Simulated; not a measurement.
# K4Ag2Sb2, r2SCAN: a self-consistent calculation at fixed positions

Program: an electronic-structure code (development build), plane waves with its own PAW datasets. The cell is disordered. It was generated, and needn't be a real material.

## Input

Lengths are in Å, energies in eV and positions fractional. Keys for the starting density, mixing and convergence are left out.

```yaml
crystal:
  lattice:
    - [6.618228, 0.09831, 0.935951]
    - [1.037043, 7.013446, -1.496726]
    - [-0.027405, 0.284314, 6.071274]
  atoms:
    - { symbol: K, position: [0.742501, 0.360191, 0.284617] }
    - { symbol: K, position: [0.250236, 0.07004, 0.163159] }
    - { symbol: K, position: [0.333415, 0.788723, 0.598781] }
    - { symbol: K, position: [0.19406, 0.560171, 0.077009] }
    - { symbol: Ag, position: [0.722053, 0.82501, 0.217358] }
    - { symbol: Ag, position: [0.606769, 0.134395, 0.758679] }
    - { symbol: Sb, position: [0.057671, 0.265512, 0.681721] }
    - { symbol: Sb, position: [0.673662, 0.530108, 0.827625] }
kpoints:
  mp_grid: { grid: [3, 3, 3], shift: [0.0, 0.5, 0.0] }
magnetization:
  spin_polarized: false
scf:
  occupations: { method: methfessel_paxton, width: 0.0251 }
  lower_state_search: "off"
hamiltonian:
  pseudopotentials: { kind: paw }
  xc: r2scan
basis:
  ecutwfc: 500
```

## Result

- Free energy: -34375.7568 eV per cell, -4296.9696 eV per atom (its zero depends on the PAW datasets)
- Energy extrapolated to zero smearing: -34375.7569 eV per cell
- Valence electrons: 104
- k-points at the start of the run: 14
- Spin: not polarised

Electrons near each atom are the smooth valence density's integral over a sphere (radii in Å: K 1.40, Ag 1.40, Sb 1.40). The spheres may overlap, only waves up to 11 Å⁻¹ are summed, and the values aren't ionic charges.

| Atom | Electrons |
|---|---|
| K 1 | 7.87 |
| K 2 | 7.85 |
| K 3 | 7.84 |
| K 4 | 7.86 |
| Ag 5 | 17.94 |
| Ag 6 | 17.90 |
| Sb 7 | 13.08 |
| Sb 8 | 13.11 |

Long-wave Fourier components of the smooth valence density, as the integral over the cell of the density times exp(-iG·r), in electrons:

| h k l | d, Å | Re | Im |
|---|---|---|---|
| 0 1 0 | 7.067 | 1.80 | -7.43 |
| 1 0 0 | 6.545 | -11.9 | 21.3 |
| 0 0 1 | 5.921 | 7.71 | 11.0 |
| 1 1 0 | 5.215 | -10.9 | -10.2 |
| 0 1 -1 | 5.010 | -30.9 | 9.99 |
| 1 0 1 | 4.788 | -2.23 | -2.61 |
| 1 -1 0 | 4.474 | -5.08 | 5.35 |
| 0 1 1 | 4.179 | 17.9 | -0.30 |
| 1 0 -1 | 4.078 | -4.94 | 11.2 |
| 1 -1 1 | 4.032 | 8.83 | -23.1 |
| 1 1 -1 | 3.927 | -9.57 | -3.69 |
| 1 1 1 | 3.900 | -1.07 | 18.9 |
| 0 2 0 | 3.534 | -8.60 | -4.43 |
| 1 2 0 | 3.329 | -16.0 | 7.54 |

This state isn't known to be the ground state.
